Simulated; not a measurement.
# PdRb2Br6, PBE: a self-consistent calculation at fixed positions

Program: an electronic-structure code (development build), plane waves with its own PAW datasets. The cell matches entry 1010637 of the Crystallography Open Database, at 1.050 times its volume per atom.

## Input

Lengths are in Å, energies in eV and positions fractional. Keys for the starting density, mixing and convergence are left out.

```yaml
crystal:
  lattice:
    - [0.0, 5.091909, 5.091909]
    - [5.091909, 0.0, 5.091909]
    - [5.091909, 5.091909, 0.0]
  atoms:
    - { symbol: Pd, position: [0.0, 0.0, 0.0] }
    - { symbol: Rb, position: [0.25, 0.25, 0.25] }
    - { symbol: Rb, position: [0.75, 0.75, 0.75] }
    - { symbol: Br, position: [0.75, 0.25, 0.25] }
    - { symbol: Br, position: [0.25, 0.75, 0.25] }
    - { symbol: Br, position: [0.25, 0.75, 0.75] }
    - { symbol: Br, position: [0.75, 0.25, 0.75] }
    - { symbol: Br, position: [0.25, 0.25, 0.75] }
    - { symbol: Br, position: [0.75, 0.75, 0.25] }
kpoints:
  mp_grid: { grid: [3, 3, 3], shift: [0.0, 0.0, 0.0] }
magnetization:
  spin_polarized: false
scf:
  occupations: { method: fermi_dirac }
  lower_state_search: "off"
hamiltonian:
  pseudopotentials: { kind: paw }
  xc: pbe
basis:
  ecutwfc: 420
```

## Result

- Free energy: -30215.1825 eV per cell, -3357.2425 eV per atom (its zero depends on the PAW datasets)
- Energy extrapolated to zero smearing: -30215.1577 eV per cell
- Valence electrons: 78
- k-points at the start of the run: 4
- Spin: not polarised

Electrons near each atom are the smooth valence density's integral over a sphere (radii in Å: Pd 1.40, Rb 1.40, Br 1.40). The spheres may overlap, only waves up to 11 Å⁻¹ are summed, and the values aren't ionic charges.

| Atom | Electrons |
|---|---|
| Pd 1 | 17.20 |
| Rb 2 | 7.45 |
| Rb 3 | 7.45 |
| Br 4 | 6.03 |
| Br 5 | 6.03 |
| Br 6 | 6.03 |
| Br 7 | 6.03 |
| Br 8 | 6.03 |
| Br 9 | 6.03 |

Long-wave Fourier components of the smooth valence density, as its integral over the cell times exp(-iG·r), in electrons:

| h k l | d, Å | Re | Im |
|---|---|---|---|
| 1 1 1 | 5.880 | 15.8 | 0.00 |
| 0 0 1 | 5.880 | 15.8 | 0.00 |
| 0 1 0 | 5.880 | 15.8 | 0.00 |
| 1 0 0 | 5.880 | 15.8 | 0.00 |
| 0 1 1 | 5.092 | 12.2 | 0.00 |
| 1 0 1 | 5.092 | 12.2 | 0.00 |
| 1 1 0 | 5.092 | 12.2 | 0.00 |
| 1 1 2 | 3.600 | 15.4 | 0.00 |
| 1 -1 0 | 3.600 | 15.4 | 0.00 |
| 0 1 -1 | 3.600 | 15.4 | 0.00 |
| 1 0 -1 | 3.600 | 15.4 | 0.00 |
| 1 2 1 | 3.600 | 15.4 | 0.00 |
| 2 1 1 | 3.600 | 15.4 | 0.00 |
| 0 1 2 | 3.071 | 11.8 | 0.00 |

This state isn't known to be the ground state.
